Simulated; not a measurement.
# Ag3Ca3As3, RPBE: a self-consistent calculation at fixed positions

Program: an electronic-structure code (development build), plane waves with its own PAW datasets. The cell is strained, with displaced atoms. It was generated, and needn't be a real material.

## Input

Lengths are in Å, energies in eV and positions fractional. Keys for the starting density, mixing and convergence are left out.

```yaml
crystal:
  lattice:
    - [7.175387, 0.108836, -0.137361]
    - [-3.493438, 6.467853, 0.175888]
    - [-0.081417, 0.073375, 4.30932]
  atoms:
    - { symbol: Ag, position: [0.245273, 0.019217, 0.979457] }
    - { symbol: Ag, position: [0.744153, 0.759706, 0.020602] }
    - { symbol: Ag, position: [0.993478, 0.244128, 0.025457] }
    - { symbol: Ca, position: [0.598547, 0.031342, 0.481381] }
    - { symbol: Ca, position: [0.428218, 0.426259, 0.507837] }
    - { symbol: Ca, position: [0.991136, 0.583414, 0.490209] }
    - { symbol: As, position: [0.33904, 0.673888, 0.017001] }
    - { symbol: As, position: [0.671447, 0.343236, 0.002908] }
    - { symbol: As, position: [0.988997, 0.98889, 0.518417] }
kpoints:
  mp_grid: { grid: [3, 3, 4], shift: [0.5, 0.5, 0.0] }
magnetization:
  spin_polarized: false
scf:
  occupations: { method: fermi_dirac, width: 0.1462 }
  lower_state_search: "off"
hamiltonian:
  pseudopotentials: { kind: paw }
  xc: rpbe
basis:
  ecutwfc: 420
```

## Result

- Free energy: -42851.6505 eV per cell, -4761.2945 eV per atom (its zero depends on the PAW datasets)
- Energy extrapolated to zero smearing: -42851.6261 eV per cell
- Valence electrons: 132
- k-points at the start of the run: 19
- Spin: not polarised

Electrons near each atom are the smooth valence density's integral over a sphere (radii in Å: Ag 1.40, Ca 1.40, As 1.40). The spheres may overlap, only waves up to 11 Å⁻¹ are summed, and the values aren't ionic charges.

| Atom | Electrons |
|---|---|
| Ag 1 | 18.03 |
| Ag 2 | 18.06 |
| Ag 3 | 18.03 |
| Ca 4 | 8.45 |
| Ca 5 | 8.44 |
| Ca 6 | 8.44 |
| As 7 | 14.06 |
| As 8 | 14.14 |
| As 9 | 14.08 |

Long-wave Fourier components of the smooth valence density, as the integral over the cell of the density times exp(-iG·r), in electrons:

| h k l | d, Å | Re | Im |
|---|---|---|---|
| 0 1 0 | 6.517 | 12.0 | -1.58 |
| 1 0 0 | 6.364 | 10.9 | 3.76 |
| 1 -1 0 | 6.202 | 13.5 | 0.35 |
| 0 0 1 | 4.305 | 36.6 | -3.52 |
| 1 1 0 | 3.767 | 13.4 | -15.9 |
| 1 -2 0 | 3.666 | 16.6 | -16.3 |
| 0 1 1 | 3.650 | -1.42 | 1.93 |
| 1 -1 -1 | 3.622 | -6.62 | 0.34 |
| 1 0 -1 | 3.595 | -7.43 | -0.88 |
| 2 -1 0 | 3.584 | 9.52 | 14.0 |
| 1 0 1 | 3.537 | -0.60 | -1.22 |
| 0 1 -1 | 3.537 | -2.97 | -3.88 |
| 1 -1 1 | 3.457 | 3.71 | 3.85 |
| 0 2 0 | 3.259 | -1.34 | -2.68 |

This state isn't known to be the ground state.
